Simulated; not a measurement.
# S8Pd2P2Na2, PBE: a self-consistent calculation at fixed positions

Program: an electronic-structure code (development build), plane waves with its own PAW datasets. The cell matches entry 1532618 of the Crystallography Open Database, at 1.002 times its volume per atom.

## Input

Lengths are in Å, energies in eV and positions fractional. Keys for the starting density, mixing and convergence are left out.

```yaml
crystal:
  lattice:
    - [0.0, 7.311026, 0.0]
    - [7.311026, 0.0, 0.0]
    - [3.655513, 3.655513, -6.118434]
  atoms:
    - { symbol: S, position: [0.29176, 0.491, 0.71724] }
    - { symbol: S, position: [0.491, 0.991, 0.71724] }
    - { symbol: S, position: [0.991, 0.79176, 0.71724] }
    - { symbol: S, position: [0.79176, 0.29176, 0.71724] }
    - { symbol: S, position: [0.20824, 0.70824, 0.28276] }
    - { symbol: S, position: [0.009, 0.20824, 0.28276] }
    - { symbol: S, position: [0.509, 0.009, 0.28276] }
    - { symbol: S, position: [0.70824, 0.509, 0.28276] }
    - { symbol: Pd, position: [0.0, 0.5, 0.0] }
    - { symbol: Pd, position: [0.5, 0.0, 0.0] }
    - { symbol: P, position: [0.25, 0.75, 0.5] }
    - { symbol: P, position: [0.75, 0.25, 0.5] }
    - { symbol: Na, position: [0.25, 0.25, 0.5] }
    - { symbol: Na, position: [0.75, 0.75, 0.5] }
kpoints:
  mp_grid: { grid: [3, 3, 3], shift: [0.0, 0.0, 0.5] }
magnetization:
  spin_polarized: false
scf:
  occupations: { method: fermi_dirac }
  lower_state_search: "off"
hamiltonian:
  pseudopotentials: { kind: paw }
  xc: pbe
basis:
  ecutwfc: 420
```

## Result

- Free energy: -25654.4221 eV per cell, -1832.4587 eV per atom (its zero depends on the PAW datasets)
- Energy extrapolated to zero smearing: -25654.4219 eV per cell
- Valence electrons: 112
- k-points at the start of the run: 6
- Spin: not polarised

Electrons near each atom are the smooth valence density's integral over a sphere (radii in Å: S 1.32, Pd 1.40, P 1.39, Na 1.40). The spheres may overlap, only waves up to 11 Å⁻¹ are summed, and the values aren't ionic charges.

| Atom | Electrons |
|---|---|
| S 1 | 5.51 |
| S 2 | 5.51 |
| S 3 | 5.51 |
| S 4 | 5.51 |
| S 5 | 5.51 |
| S 6 | 5.51 |
| S 7 | 5.51 |
| S 8 | 5.51 |
| Pd 9 | 17.54 |
| Pd 10 | 17.54 |
| P 11 | 5.65 |
| P 12 | 5.65 |
| Na 13 | 8.18 |
| Na 14 | 8.18 |

Long-wave Fourier components of the smooth valence density, as the integral over the cell of the density times exp(-iG·r), in electrons:

| h k l | d, Å | Re | Im |
|---|---|---|---|
| 0 0 1 | 6.118 | 0.25 | 0.00 |
| 1 1 1 | 5.170 | -34.3 | 0.00 |
| 1 -1 0 | 5.170 | -34.3 | 0.00 |
| 1 1 0 | 3.949 | -34.9 | 0.00 |
| 1 1 2 | 3.949 | -34.9 | 0.00 |
| 1 -1 1 | 3.949 | -34.9 | 0.00 |
| 1 -1 -1 | 3.949 | -34.9 | 0.00 |
| 0 2 1 | 3.655 | 37.0 | 0.00 |
| 2 0 1 | 3.655 | 37.0 | 0.00 |
| 1 2 1 | 3.159 | 10.9 | 0.00 |
| 1 2 2 | 3.159 | 10.9 | 0.00 |
| 1 -2 0 | 3.159 | -10.9 | 0.00 |
| 1 -2 -1 | 3.159 | -10.9 | 0.00 |
| 2 1 1 | 3.159 | -10.9 | 0.00 |

This state isn't known to be the ground state.
